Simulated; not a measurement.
# Lu6MoCl2, a composed functional: a self-consistent calculation at fixed positions

Program: an electronic-structure code (development build), plane waves with its own PAW datasets. The cell is a known structure type with other elements put in, at an estimated volume. It was generated, and needn't be a real material.

## Input

Lengths are in Å, energies in eV and positions fractional. Keys for the starting density, mixing and convergence are left out.

```yaml
crystal:
  lattice:
    - [3.966131, 6.869538, 0.0]
    - [-3.966131, 6.869538, 0.0]
    - [0.0, 0.0, 4.261529]
  atoms:
    - { symbol: Lu, position: [0.2407, 0.7593, 0.0] }
    - { symbol: Lu, position: [0.7593, 0.0, 0.0] }
    - { symbol: Lu, position: [0.0, 0.2407, 0.0] }
    - { symbol: Mo, position: [0.0, 0.0, 0.5] }
    - { symbol: Lu, position: [0.6041, 0.3959, 0.5] }
    - { symbol: Lu, position: [0.3959, 0.0, 0.5] }
    - { symbol: Lu, position: [0.0, 0.6041, 0.5] }
    - { symbol: Cl, position: [0.3333, 0.3334, 0.0] }
    - { symbol: Cl, position: [0.6667, 0.6666, 0.0] }
kpoints:
  mp_grid: { grid: [2, 2, 3], shift: [0, 0, 0] }
magnetization:
  spin_polarized: false
scf:
  occupations: { method: fermi_dirac, width: 0.014 }
hamiltonian:
  pseudopotentials: { kind: paw }
  xc:
    exchange: pbe
    correlation: pbe
    exx: [{ coeff: 0.214, omega: 0.691 }, { coeff: 0.089 }]
basis:
  ecutwfc: 420
```

## Result

The hybrid ran on the mesh above. Its free energy and density were then corrected to a 3×3×4 mesh, by adding the change that a PBE run showed between the two meshes.

- Free energy: -95508.2944 eV per cell, -10612.0327 eV per atom (its zero depends on the PAW datasets)
- Valence electrons: 178
- k-points at the start of the run: 6
- Spin: not polarised

Electrons near each atom are the smooth valence density's integral over a sphere (radii in Å: Lu 1.40, Mo 1.40, Cl 1.28). The spheres may overlap, only waves up to 11 Å⁻¹ are summed, and the values aren't ionic charges.

| Atom | Electrons |
|---|---|
| Lu 1 | 22.93 |
| Lu 2 | 22.94 |
| Lu 3 | 22.93 |
| Mo 4 | 12.72 |
| Lu 5 | 22.73 |
| Lu 6 | 22.73 |
| Lu 7 | 22.73 |
| Cl 8 | 6.20 |
| Cl 9 | 6.20 |

Long-wave Fourier components of the smooth valence density, as its integral over the cell times exp(-iG·r), in electrons:

| h k l | d, Å | Re | Im |
|---|---|---|---|
| 0 1 0 | 6.870 | 18.7 | 0.00 |
| 1 0 0 | 6.870 | 18.7 | 0.00 |
| 1 1 0 | 6.870 | 18.7 | 0.00 |
| 0 0 1 | 4.261 | -0.45 | 0.00 |
| 1 -1 0 | 3.966 | -24.3 | -5.86 |
| 1 2 0 | 3.966 | -24.3 | -5.86 |
| 2 1 0 | 3.966 | -24.2 | 5.86 |
| 0 1 1 | 3.621 | 18.7 | 0.00 |
| 0 1 -1 | 3.621 | 18.7 | 0.00 |
| 1 0 1 | 3.621 | 18.7 | -0.01 |
| 1 0 -1 | 3.621 | 18.7 | -0.01 |
| 1 1 1 | 3.621 | 18.7 | -0.01 |
| 1 1 -1 | 3.621 | 18.7 | -0.01 |
| 0 2 0 | 3.435 | 14.3 | 0.00 |

This state isn't known to be the ground state.
